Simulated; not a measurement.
# Re4Pd2Sr2, PBE with spin-orbit coupling: a self-consistent calculation at fixed positions

Program: an electronic-structure code (development build), plane waves with its own PAW datasets. The cell is a known structure type with other elements put in, at an estimated volume. It was generated, and needn't be a real material.

## Input

Lengths are in Å, energies in eV and positions fractional. Keys for the starting density, mixing and convergence are left out.

```yaml
crystal:
  lattice:
    - [4.05559, 0.0, 0.0]
    - [2.027795, -4.96485, 0.0]
    - [0.0, 0.0, -7.349854]
  atoms:
    - { symbol: Re, position: [0.14675, 0.7065, 0.44842] }
    - { symbol: Re, position: [0.85325, 0.2935, 0.94842] }
    - { symbol: Re, position: [0.85325, 0.2935, 0.55158] }
    - { symbol: Re, position: [0.14675, 0.7065, 0.05158] }
    - { symbol: Pd, position: [0.28169, 0.43662, 0.75] }
    - { symbol: Pd, position: [0.71831, 0.56338, 0.25] }
    - { symbol: Sr, position: [0.43484, 0.13032, 0.25] }
    - { symbol: Sr, position: [0.56516, 0.86968, 0.75] }
kpoints:
  mp_grid: { grid: [5, 4, 3], shift: [0.0, 0.5, 0.5] }
magnetization:
  noncollinear: true
  spin_orbit: true
scf:
  occupations: { method: fermi_dirac }
hamiltonian:
  pseudopotentials: { kind: paw_fr }
  xc: pbe
basis:
  ecutwfc: 420
```

## Result

- Free energy: -64612.2676 eV per cell, -8076.5335 eV per atom (its zero depends on the PAW datasets)
- Energy extrapolated to zero smearing: -64612.1076 eV per cell
- Valence electrons: 116
- k-points at the start of the run: 20
- Spin: spinor wavefunctions, with every site's spin moment under 0.01 μB

Electrons near each atom are the smooth valence density's integral over a sphere (radii in Å: Re 1.40, Pd 1.40, Sr 1.40). The spheres may overlap, only waves up to 11 Å⁻¹ are summed, and the values aren't ionic charges.

| Atom | Electrons |
|---|---|
| Re 1 | 13.55 |
| Re 2 | 13.55 |
| Re 3 | 13.55 |
| Re 4 | 13.55 |
| Pd 5 | 17.82 |
| Pd 6 | 17.82 |
| Sr 7 | 8.35 |
| Sr 8 | 8.35 |

Long-wave Fourier components of the smooth valence density, as its integral over the cell times exp(-iG·r), in electrons:

| h k l | d, Å | Re | Im |
|---|---|---|---|
| 0 1 0 | 4.965 | -30.8 | 0.00 |
| 0 1 1 | 4.114 | 14.7 | 0.00 |
| 0 1 -1 | 4.114 | -14.7 | 0.00 |
| 1 0 0 | 3.755 | 8.16 | 0.00 |
| 1 1 0 | 3.755 | 8.16 | 0.00 |
| 0 0 2 | 3.675 | -6.72 | 0.00 |
| 1 0 1 | 3.344 | 11.1 | 0.00 |
| 1 0 -1 | 3.344 | -11.1 | 0.00 |
| 1 1 1 | 3.344 | -11.1 | 0.00 |
| 1 1 -1 | 3.344 | 11.1 | 0.00 |
| 0 1 2 | 2.954 | 7.90 | 0.00 |
| 0 1 -2 | 2.954 | 7.90 | 0.00 |
| 1 0 2 | 2.626 | 24.6 | 0.00 |
| 1 0 -2 | 2.626 | 24.6 | 0.00 |

This state isn't known to be the ground state.
